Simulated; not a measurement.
# VN, r2SCAN: a self-consistent calculation at fixed positions

Program: an electronic-structure code (development build), plane waves with its own PAW datasets. The cell is a known structure type with other elements put in, at an estimated volume. It was generated, and needn't be a real material.

## Input

Lengths are in Å, energies in eV and positions fractional. Keys for the starting density, mixing and convergence are left out.

```yaml
crystal:
  lattice:
    - [0.0, 2.085825, 2.085825]
    - [2.085825, 0.0, 2.085825]
    - [2.085825, 2.085825, 0.0]
  atoms:
    - { symbol: V, position: [0.0, 0.0, 0.0] }
    - { symbol: "N", position: [0.5, 0.5, 0.5] }
kpoints:
  mp_grid: { grid: [7, 7, 7], shift: [0.0, 0.0, 0.0] }
magnetization:
  spin_polarized: false
scf:
  occupations: { method: fermi_dirac }
  lower_state_search: "off"
hamiltonian:
  pseudopotentials: { kind: paw }
  xc: r2scan
basis:
  ecutwfc: 500
```

## Result

- Free energy: -3304.1622 eV per cell, -1652.0811 eV per atom (its zero depends on the PAW datasets)
- Energy extrapolated to zero smearing: -3304.1349 eV per cell
- Valence electrons: 18
- k-points at the start of the run: 20
- Spin: not polarised

Electrons near each atom are the smooth valence density's integral over a sphere (radii in Å: V 1.40, N 1.02). The spheres may overlap, only waves up to 11 Å⁻¹ are summed, and the values aren't ionic charges.

| Atom | Electrons |
|---|---|
| V 1 | 12.87 |
| N 2 | 5.08 |

Long-wave Fourier components of the smooth valence density, as its integral over the cell times exp(-iG·r), in electrons:

| h k l | d, Å | Re | Im |
|---|---|---|---|
| 0 0 1 | 2.409 | 4.16 | 0.00 |
| 0 1 0 | 2.409 | 4.16 | 0.00 |
| 1 0 0 | 2.409 | 4.16 | 0.00 |
| 1 1 1 | 2.409 | 4.16 | 0.00 |
| 0 1 1 | 2.086 | 8.21 | 0.00 |
| 1 0 1 | 2.086 | 8.21 | 0.00 |
| 1 1 0 | 2.086 | 8.21 | 0.00 |
| 0 1 -1 | 1.475 | 4.58 | 0.00 |
| 1 0 -1 | 1.475 | 4.58 | 0.00 |
| 1 1 2 | 1.475 | 4.58 | 0.00 |
| 1 2 1 | 1.475 | 4.58 | 0.00 |
| 1 -1 0 | 1.475 | 4.58 | 0.00 |
| 2 1 1 | 1.475 | 4.58 | 0.00 |
| 0 1 2 | 1.258 | 2.01 | 0.00 |

This state isn't known to be the ground state.
